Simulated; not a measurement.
# YIr2Si2, PBE: a self-consistent calculation at fixed positions

Program: an electronic-structure code (development build), plane waves with its own PAW datasets. The cell is disordered. It was generated, and needn't be a real material.

## Input

Lengths are in Å, energies in eV and positions fractional. Keys for the starting density, mixing and convergence are left out.

```yaml
crystal:
  lattice:
    - [4.269152, 0.785829, 0.498596]
    - [0.16832, 4.561581, 0.605515]
    - [0.182681, -0.225653, 4.352143]
  atoms:
    - { symbol: "Y", position: [0.689067, 0.506957, 0.635875] }
    - { symbol: Ir, position: [0.252782, 0.635475, 0.19354] }
    - { symbol: Ir, position: [0.035199, 0.190924, 0.108702] }
    - { symbol: Si, position: [0.713649, 0.841498, 0.102086] }
    - { symbol: Si, position: [0.398778, 0.089468, 0.48848] }
kpoints:
  mp_grid: { grid: [4, 4, 4], shift: [0.5, 0.5, 0.5] }
magnetization:
  spin_polarized: false
scf:
  occupations: { method: fermi_dirac, width: 0.0125 }
  lower_state_search: "off"
hamiltonian:
  pseudopotentials: { kind: paw }
  xc: pbe
basis:
  ecutwfc: 420
```

## Result

- Free energy: -28991.0299 eV per cell, -5798.2060 eV per atom (its zero depends on the PAW datasets)
- Energy extrapolated to zero smearing: -28991.0289 eV per cell
- Valence electrons: 53
- k-points at the start of the run: 32
- Spin: not polarised

Electrons near each atom are the smooth valence density's integral over a sphere (radii in Å: Y 1.40, Ir 1.40, Si 1.40). The spheres may overlap, only waves up to 11 Å⁻¹ are summed, and the values aren't ionic charges.

| Atom | Electrons |
|---|---|
| Y 1 | 9.24 |
| Ir 2 | 16.33 |
| Ir 3 | 16.26 |
| Si 4 | 4.08 |
| Si 5 | 3.66 |

Long-wave Fourier components of the smooth valence density, as its integral over the cell times exp(-iG·r), in electrons:

| h k l | d, Å | Re | Im |
|---|---|---|---|
| 0 1 0 | 4.477 | -8.33 | -1.34 |
| 0 0 1 | 4.310 | 9.26 | -16.3 |
| 1 0 0 | 4.217 | 7.39 | -8.06 |
| 1 1 0 | 3.475 | 9.48 | -9.27 |
| 1 0 1 | 3.233 | -4.50 | -15.0 |
| 0 1 1 | 3.186 | 5.36 | -4.14 |
| 0 1 -1 | 3.030 | 2.07 | -2.94 |
| 1 1 1 | 2.923 | 6.43 | -7.74 |
| 1 0 -1 | 2.835 | 21.8 | 0.18 |
| 1 -1 0 | 2.779 | 0.61 | 9.36 |
| 1 1 -1 | 2.530 | -0.59 | 3.56 |
| 1 -1 1 | 2.397 | 12.3 | 13.2 |
| 1 -1 -1 | 2.279 | -10.2 | 5.29 |
| 0 2 0 | 2.238 | -2.50 | -11.8 |

This state isn't known to be the ground state.
